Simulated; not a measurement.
# Ag2, HSE06: a self-consistent calculation at fixed positions

Program: an electronic-structure code (development build), plane waves with its own PAW datasets. The cell is a known structure type with other elements put in, at an estimated volume. It was generated, and needn't be a real material.

## Input

Lengths are in Å, energies in eV and positions fractional. Keys for the starting density, mixing and convergence are left out.

```yaml
crystal:
  lattice:
    - [1.51831, 2.629787, 0.0]
    - [-1.51831, 2.629787, 0.0]
    - [0.0, 0.0, 4.75293]
  atoms:
    - { symbol: Ag, position: [0.33333, 0.33334, 0.25] }
    - { symbol: Ag, position: [0.66666, 0.66667, 0.75] }
kpoints:
  mp_grid: { grid: [4, 4, 2], shift: [0, 0, 0] }
magnetization:
  spin_polarized: false
scf:
  occupations: { method: cold, width: 0.0299 }
hamiltonian:
  pseudopotentials: { kind: paw }
  xc: hse06
basis:
  ecutwfc: 420
```

## Result

The hybrid ran on the mesh above. Its free energy and density were then corrected to a 7×7×4 mesh, by adding the change that a PBE run showed between the two meshes.

- Free energy: -15187.5981 eV per cell, -7593.7991 eV per atom (its zero depends on the PAW datasets)
- Valence electrons: 38
- k-points at the start of the run: 8
- Spin: not polarised

Electrons near each atom are the smooth valence density's integral over a sphere (radii in Å: Ag 1.40). The spheres may overlap, only waves up to 11 Å⁻¹ are summed, and the values aren't ionic charges.

| Atom | Electrons |
|---|---|
| Ag 1 | 18.01 |
| Ag 2 | 18.01 |

Long-wave Fourier components of the smooth valence density, as its integral over the cell times exp(-iG·r), in electrons:

| h k l | d, Å | Re | Im |
|---|---|---|---|
| 0 1 0 | 2.630 | -11.4 | 0.00 |
| 1 0 0 | 2.630 | -11.4 | 0.00 |
| 1 1 0 | 2.630 | -11.4 | 0.00 |
| 0 0 2 | 2.377 | -20.6 | 0.00 |
| 0 1 1 | 2.301 | -17.3 | 0.00 |
| 0 1 -1 | 2.301 | 17.3 | 0.00 |
| 1 0 1 | 2.301 | -17.3 | 0.00 |
| 1 0 -1 | 2.301 | 17.3 | 0.00 |
| 1 1 1 | 2.301 | 17.3 | 0.00 |
| 1 1 -1 | 2.301 | -17.3 | 0.00 |
| 0 1 2 | 1.763 | 6.96 | 0.00 |
| 0 1 -2 | 1.763 | 6.96 | 0.00 |
| 1 0 2 | 1.763 | 6.96 | 0.00 |
| 1 0 -2 | 1.763 | 6.96 | 0.00 |

This state isn't known to be the ground state.
